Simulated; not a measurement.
# Si, PBE: a self-consistent calculation at fixed positions

Program: an electronic-structure code (development build), plane waves with its own PAW datasets. The system is an isolated atom, molecule or cluster in a periodic box.

## Input

Lengths are in Å, energies in eV and positions fractional. Keys for the starting density, mixing and convergence are left out.

```yaml
crystal:
  lattice:
    - [9.134634, 0.0, 0.0]
    - [0.0, 7.95739, 0.0]
    - [0.0, 0.0, 8.211277]
  atoms:
    - { symbol: Si, position: [0.570973, 0.861001, 0.772525] }
kpoints:
  mp_grid: { grid: [1, 1, 1], shift: [0.0, 0.0, 0.0] }
magnetization:
  spin_polarized: false
scf:
  occupations: { method: fermi_dirac }
  lower_state_search: "off"
hamiltonian:
  pseudopotentials: { kind: paw }
  xc: pbe
basis:
  ecutwfc: 420
```

## Result

- Free energy: -630.7586 eV per cell, -630.7586 eV per atom (its zero depends on the PAW datasets)
- Energy extrapolated to zero smearing: -630.5677 eV per cell
- Valence electrons: 4
- k-points at the start of the run: 1
- Spin: not polarised

Electrons near each atom are the smooth valence density's integral over a sphere (radii in Å: Si 1.40). The spheres may overlap, only waves up to 11 Å⁻¹ are summed, and the values aren't ionic charges.

| Atom | Electrons |
|---|---|
| Si 1 | 2.54 |

Long-wave Fourier components of the smooth valence density, as its integral over the cell times exp(-iG·r), in electrons:

| h k l | d, Å | Re | Im |
|---|---|---|---|
| 1 0 0 | 9.135 | -3.07 | 1.47 |
| 0 0 1 | 8.211 | 0.46 | 3.25 |
| 0 1 0 | 7.957 | 2.09 | 2.49 |
| 1 0 1 | 6.107 | -1.55 | -2.34 |
| 1 0 -1 | 6.107 | 0.84 | 2.68 |
| 1 1 0 | 6.000 | -2.53 | -1.15 |
| 1 -1 0 | 6.000 | -0.69 | 2.69 |
| 0 1 1 | 5.714 | -1.79 | 1.99 |
| 0 1 -1 | 5.714 | 2.28 | -1.41 |
| 1 1 1 | 4.845 | 0.65 | -2.21 |
| 1 1 -1 | 4.845 | -1.24 | 1.94 |
| 1 -1 1 | 4.845 | -2.28 | -0.25 |
| 1 -1 -1 | 4.845 | 2.12 | 0.88 |
| 2 0 0 | 4.567 | 1.34 | -1.66 |

This state isn't known to be the ground state.
